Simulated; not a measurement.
# Pd6Sn8Li2, r2SCAN: a self-consistent calculation at fixed positions

Program: an electronic-structure code (development build), plane waves with its own PAW datasets. The cell is a slab in vacuum. It was generated, and needn't be a real material.

## Input

Lengths are in Å, energies in eV and positions fractional. Keys for the starting density, mixing and convergence are left out.

```yaml
crystal:
  lattice:
    - [4.507174, 0.0, 0.0]
    - [0.355949, 19.886865, 0.0]
    - [0.0, 0.0, 19.7701771]
  atoms:
    - { symbol: Pd, position: [0.303218, 0.648161, 0.44421835] }
    - { symbol: Pd, position: [0.296664, 0.149763, 0.56444769] }
    - { symbol: Sn, position: [0.815011, 0.969726, 0.50872576] }
    - { symbol: Sn, position: [0.768781, 0.476748, 0.49942877] }
    - { symbol: Pd, position: [0.860927, 0.829985, 0.4983504] }
    - { symbol: Pd, position: [0.77236, 0.343865, 0.49659924] }
    - { symbol: Pd, position: [0.29536, 0.50449, 0.43783523] }
    - { symbol: Pd, position: [0.228896, 0.015429, 0.56234832] }
    - { symbol: Sn, position: [0.317561, 0.59739, 0.56031374] }
    - { symbol: Sn, position: [0.214119, 0.087631, 0.43659829] }
    - { symbol: Sn, position: [0.734426, 0.709234, 0.49377985] }
    - { symbol: Sn, position: [0.816964, 0.206053, 0.49750755] }
    - { symbol: Sn, position: [0.3289, 0.887167, 0.57005949] }
    - { symbol: Sn, position: [0.257628, 0.383885, 0.42994051] }
    - { symbol: Li, position: [0.211286, 0.788908, 0.43367429] }
    - { symbol: Li, position: [0.296182, 0.296931, 0.55720214] }
kpoints:
  mp_grid: { grid: [4, 1, 1], shift: [0.5, 0.0, 0.0] }
magnetization:
  spin_polarized: false
scf:
  occupations: { method: fermi_dirac }
  lower_state_search: "off"
hamiltonian:
  pseudopotentials: { kind: paw }
  xc: r2scan
efield:
  axis: 3
  dipole_correction: true
basis:
  ecutwfc: 500
```

## Result

- Free energy: -90628.0198 eV per cell, -5664.2512 eV per atom (its zero depends on the PAW datasets)
- Energy extrapolated to zero smearing: -90627.8227 eV per cell
- Valence electrons: 226
- k-points at the start of the run: 2
- Spin: not polarised

Electrons near each atom are the smooth valence density's integral over a sphere (radii in Å: Pd 1.40, Sn 1.40, Li 1.40). The spheres may overlap, only waves up to 11 Å⁻¹ are summed, and the values aren't ionic charges.

| Atom | Electrons |
|---|---|
| Pd 1 | 17.34 |
| Pd 2 | 17.17 |
| Sn 3 | 12.33 |
| Sn 4 | 12.25 |
| Pd 5 | 17.37 |
| Pd 6 | 17.34 |
| Pd 7 | 17.44 |
| Pd 8 | 17.45 |
| Sn 9 | 12.10 |
| Sn 10 | 12.03 |
| Sn 11 | 12.28 |
| Sn 12 | 12.12 |
| Sn 13 | 12.17 |
| Sn 14 | 12.28 |
| Li 15 | 2.82 |
| Li 16 | 2.50 |

Long-wave Fourier components of the smooth valence density, as its integral over the cell times exp(-iG·r), in electrons:

| h k l | d, Å | Re | Im |
|---|---|---|---|
| 0 1 0 | 19.887 | -0.88 | 0.68 |
| 0 0 1 | 19.770 | -213 | -0.09 |
| 0 1 1 | 14.021 | 1.28 | 20.6 |
| 0 1 -1 | 14.021 | 1.16 | -22.7 |
| 0 2 0 | 9.943 | 19.4 | -6.59 |
| 0 0 2 | 9.885 | 176 | 0.38 |
| 0 2 1 | 8.883 | -14.9 | 5.50 |
| 0 2 -1 | 8.883 | -18.1 | 4.00 |
| 0 1 2 | 8.852 | -2.88 | -36.7 |
| 0 1 -2 | 8.852 | -1.35 | 40.4 |
| 0 2 2 | 7.010 | 5.98 | -1.19 |
| 0 2 -2 | 7.010 | 11.4 | 1.99 |
| 0 3 0 | 6.629 | 0.68 | -6.46 |
| 0 0 3 | 6.590 | -126 | -1.00 |

This state isn't known to be the ground state.
